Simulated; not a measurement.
# RhFe, PBE with spin-orbit coupling: a self-consistent calculation at fixed positions

Program: an electronic-structure code (development build), plane waves with its own PAW datasets. The cell matches entry 1541194 of the Crystallography Open Database, at 0.975 times its volume per atom.

## Input

Lengths are in Å, energies in eV and positions fractional. Keys for the starting density, mixing and convergence are left out.

```yaml
crystal:
  lattice:
    - [2.96797, 0.0, 0.0]
    - [0.0, 2.96797, 0.0]
    - [0.0, 0.0, 2.96797]
  atoms:
    - { symbol: Rh, position: [0.5, 0.5, 0.5] }
    - { symbol: Fe, position: [0.0, 0.0, 0.0] }
kpoints:
  mp_grid: { grid: [6, 6, 6], shift: [0.5, 0.5, 0.5] }
magnetization:
  noncollinear: true
  spin_orbit: true
scf:
  occupations: { method: fermi_dirac, width: 0.0714 }
hamiltonian:
  pseudopotentials: { kind: paw_fr }
  xc: pbe
basis:
  ecutwfc: 420
```

## Result

- Free energy: -10884.4887 eV per cell, -5442.2443 eV per atom (its zero depends on the PAW datasets)
- Energy extrapolated to zero smearing: -10884.4303 eV per cell
- Valence electrons: 33
- k-points at the start of the run: 10
- Spin: spinor wavefunctions, with every site's spin moment under 0.01 μB

Electrons near each atom are the smooth valence density's integral over a sphere (radii in Å: Rh 1.40, Fe 1.40). The spheres may overlap, only waves up to 11 Å⁻¹ are summed, and the values aren't ionic charges.

| Atom | Electrons |
|---|---|
| Rh 1 | 16.41 |
| Fe 2 | 15.87 |

Long-wave Fourier components of the smooth valence density, as its integral over the cell times exp(-iG·r), in electrons:

| h k l | d, Å | Re | Im |
|---|---|---|---|
| 0 0 1 | 2.968 | 0.78 | 0.00 |
| 0 1 0 | 2.968 | 0.78 | 0.00 |
| 1 0 0 | 2.968 | 0.78 | 0.00 |
| 0 1 1 | 2.099 | 15.9 | 0.00 |
| 0 1 -1 | 2.099 | 15.9 | 0.00 |
| 1 0 1 | 2.099 | 15.9 | 0.00 |
| 1 0 -1 | 2.099 | 15.9 | 0.00 |
| 1 1 0 | 2.099 | 15.9 | 0.00 |
| 1 -1 0 | 2.099 | 15.9 | 0.00 |
| 1 1 1 | 1.714 | 2.01 | 0.00 |
| 1 1 -1 | 1.714 | 2.01 | 0.00 |
| 1 -1 1 | 1.714 | 2.01 | 0.00 |
| 1 -1 -1 | 1.714 | 2.01 | 0.00 |
| 0 0 2 | 1.484 | 9.53 | 0.00 |

A later search on this cell and these settings reached a state 484 meV per atom lower, so the state above isn't the ground state.
